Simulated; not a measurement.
# C6OH10, a composed functional: a self-consistent calculation at fixed positions

Program: an electronic-structure code (development build), plane waves with its own PAW datasets. The system is an isolated atom, molecule or cluster in a periodic box.

## Input

Lengths are in Å, energies in eV and positions fractional. Keys for the starting density, mixing and convergence are left out.

```yaml
crystal:
  lattice:
    - [13.212124, 0.0, 0.0]
    - [0.0, 13.897261, 0.0]
    - [0.0, 0.0, 13.736523]
  atoms:
    - { symbol: C, position: [0.566448792, 0.628890476, 0.627571961] }
    - { symbol: C, position: [0.570396808, 0.553138904, 0.543339198] }
    - { symbol: C, position: [0.456767771, 0.523754022, 0.524189209] }
    - { symbol: C, position: [0.594821714, 0.625131867, 0.452481697] }
    - { symbol: C, position: [0.441771624, 0.446726046, 0.458661745] }
    - { symbol: C, position: [0.4201646, 0.389639778, 0.391207296] }
    - { symbol: O, position: [0.335942187, 0.356356152, 0.371722285] }
    - { symbol: H, position: [0.644323943, 0.638507294, 0.653455953] }
    - { symbol: H, position: [0.528093817, 0.68742706, 0.612401646] }
    - { symbol: H, position: [0.520930399, 0.59871247, 0.683769478] }
    - { symbol: H, position: [0.624628059, 0.508354528, 0.553604366] }
    - { symbol: H, position: [0.402861359, 0.537332081, 0.563002562] }
    - { symbol: H, position: [0.53630356, 0.673312296, 0.44441232] }
    - { symbol: H, position: [0.671218066, 0.642935593, 0.455205358] }
    - { symbol: H, position: [0.590221923, 0.565420689, 0.39226109] }
    - { symbol: H, position: [0.492870224, 0.367980645, 0.337441996] }
    - { symbol: H, position: [0.328781934, 0.31257294, 0.316230522] }
kpoints:
  mp_grid: { grid: [1, 1, 1], shift: [0.0, 0.0, 0.0] }
magnetization:
  spin_polarized: false
scf:
  occupations: { method: fermi_dirac }
  lower_state_search: "off"
hamiltonian:
  pseudopotentials: { kind: paw }
  xc: { exchange: { pbe: 0.41, slater: 0.59 }, correlation: pbe }
basis:
  ecutwfc: 420
```

## Result

- Free energy: -2160.5130 eV per cell, -127.0890 eV per atom (its zero depends on the PAW datasets)
- Energy extrapolated to zero smearing: -2160.3982 eV per cell
- Valence electrons: 40
- k-points at the start of the run: 1
- Spin: not polarised

Electrons near each atom are the smooth valence density's integral over a sphere (radii in Å: C 1.06, O 0.95, H 0.66). The spheres may overlap, only waves up to 11 Å⁻¹ are summed, and the values aren't ionic charges.

| Atom | Electrons |
|---|---|
| C 1 | 4.74 |
| C 2 | 4.57 |
| C 3 | 4.54 |
| C 4 | 4.54 |
| C 5 | 4.59 |
| C 6 | 5.38 |
| O 7 | 6.14 |
| H 8 | 0.85 |
| H 9 | 1.02 |
| H 10 | 0.90 |
| H 11 | 1.05 |
| H 12 | 1.11 |
| H 13 | 0.94 |
| H 14 | 0.92 |
| H 15 | 0.77 |
| H 16 | 0.70 |
| H 17 | 1.00 |

Long-wave Fourier components of the smooth valence density, as its integral over the cell times exp(-iG·r), in electrons:

| h k l | d, Å | Re | Im |
|---|---|---|---|
| 0 1 0 | 13.897 | -30.1 | 2.01 |
| 0 0 1 | 13.736 | -32.0 | -4.27 |
| 1 0 0 | 13.212 | -31.8 | -2.00 |
| 0 1 1 | 9.770 | 15.7 | -0.23 |
| 0 1 -1 | 9.770 | 33.7 | -5.00 |
| 1 1 0 | 9.575 | 13.4 | -2.11 |
| 1 -1 0 | 9.575 | 35.5 | 4.49 |
| 1 0 1 | 9.522 | 19.0 | 2.53 |
| 1 0 -1 | 9.522 | 32.6 | -0.97 |
| 1 1 1 | 7.855 | -1.26 | 5.22 |
| 1 1 -1 | 7.855 | -23.0 | 0.06 |
| 1 -1 1 | 7.855 | -30.7 | -8.17 |
| 1 -1 -1 | 7.855 | -26.2 | 0.71 |
| 0 2 0 | 6.949 | 8.81 | -3.00 |

This state isn't known to be the ground state.
